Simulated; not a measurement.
# Ge5W2, a composed functional: a self-consistent calculation at fixed positions

Program: an electronic-structure code (development build), plane waves with its own PAW datasets. The cell is a known structure type with other elements put in, at an estimated volume. It was generated, and needn't be a real material.

## Input

Lengths are in Å, energies in eV and positions fractional. Keys for the starting density, mixing and convergence are left out.

```yaml
crystal:
  lattice:
    - [1.87700012, 3.25105697, 0.0]
    - [-1.87700012, 3.25105697, 0.0]
    - [0.0, -2.16737097, 8.69824749]
  atoms:
    - { symbol: Ge, position: [0.186, 0.186, 0.558] }
    - { symbol: Ge, position: [0.814, 0.814, 0.442] }
    - { symbol: Ge, position: [0.333, 0.333, 0.999] }
    - { symbol: Ge, position: [0.667, 0.667, 0.001] }
    - { symbol: Ge, position: [0.5, 0.5, 0.5] }
    - { symbol: W, position: [0.075, 0.075, 0.225] }
    - { symbol: W, position: [0.925, 0.925, 0.775] }
kpoints:
  mp_grid: { grid: [6, 6, 2], shift: [0.0, 0.0, 0.5] }
magnetization:
  spin_polarized: false
scf:
  occupations: { method: fermi_dirac }
  lower_state_search: "off"
hamiltonian:
  pseudopotentials: { kind: paw }
  xc: { exchange: r2scan, correlation: pbe }
basis:
  ecutwfc: 500
```

## Result

- Free energy: -42284.6924 eV per cell, -6040.6703 eV per atom (its zero depends on the PAW datasets)
- Energy extrapolated to zero smearing: -42284.5781 eV per cell
- Valence electrons: 98
- k-points at the start of the run: 21
- Spin: not polarised

Electrons near each atom are the smooth valence density's integral over a sphere (radii in Å: Ge 1.40, W 1.40). The spheres may overlap, only waves up to 11 Å⁻¹ are summed, and the values aren't ionic charges.

| Atom | Electrons |
|---|---|
| Ge 1 | 14.17 |
| Ge 2 | 14.17 |
| Ge 3 | 13.93 |
| Ge 4 | 13.93 |
| Ge 5 | 14.30 |
| W 6 | 12.21 |
| W 7 | 12.21 |

Long-wave Fourier components of the smooth valence density, as its integral over the cell times exp(-iG·r), in electrons:

| h k l | d, Å | Re | Im |
|---|---|---|---|
| 0 0 1 | 8.698 | -7.50 | 0.00 |
| 0 0 2 | 4.349 | 32.3 | 0.00 |
| 0 1 0 | 3.226 | 1.91 | 0.00 |
| 1 0 0 | 3.226 | 1.91 | 0.00 |
| 1 1 -1 | 3.226 | 1.88 | 0.00 |
| 0 1 -1 | 3.155 | -4.79 | 0.00 |
| 1 0 -1 | 3.155 | -4.79 | 0.00 |
| 1 1 0 | 3.155 | -4.81 | 0.00 |
| 0 1 1 | 2.910 | -4.94 | 0.00 |
| 1 0 1 | 2.910 | -4.94 | 0.00 |
| 1 1 -2 | 2.910 | -4.93 | 0.00 |
| 0 0 3 | 2.899 | -5.67 | 0.00 |
| 0 1 -2 | 2.760 | -11.3 | 0.00 |
| 1 0 -2 | 2.760 | -11.3 | 0.00 |

This state isn't known to be the ground state.
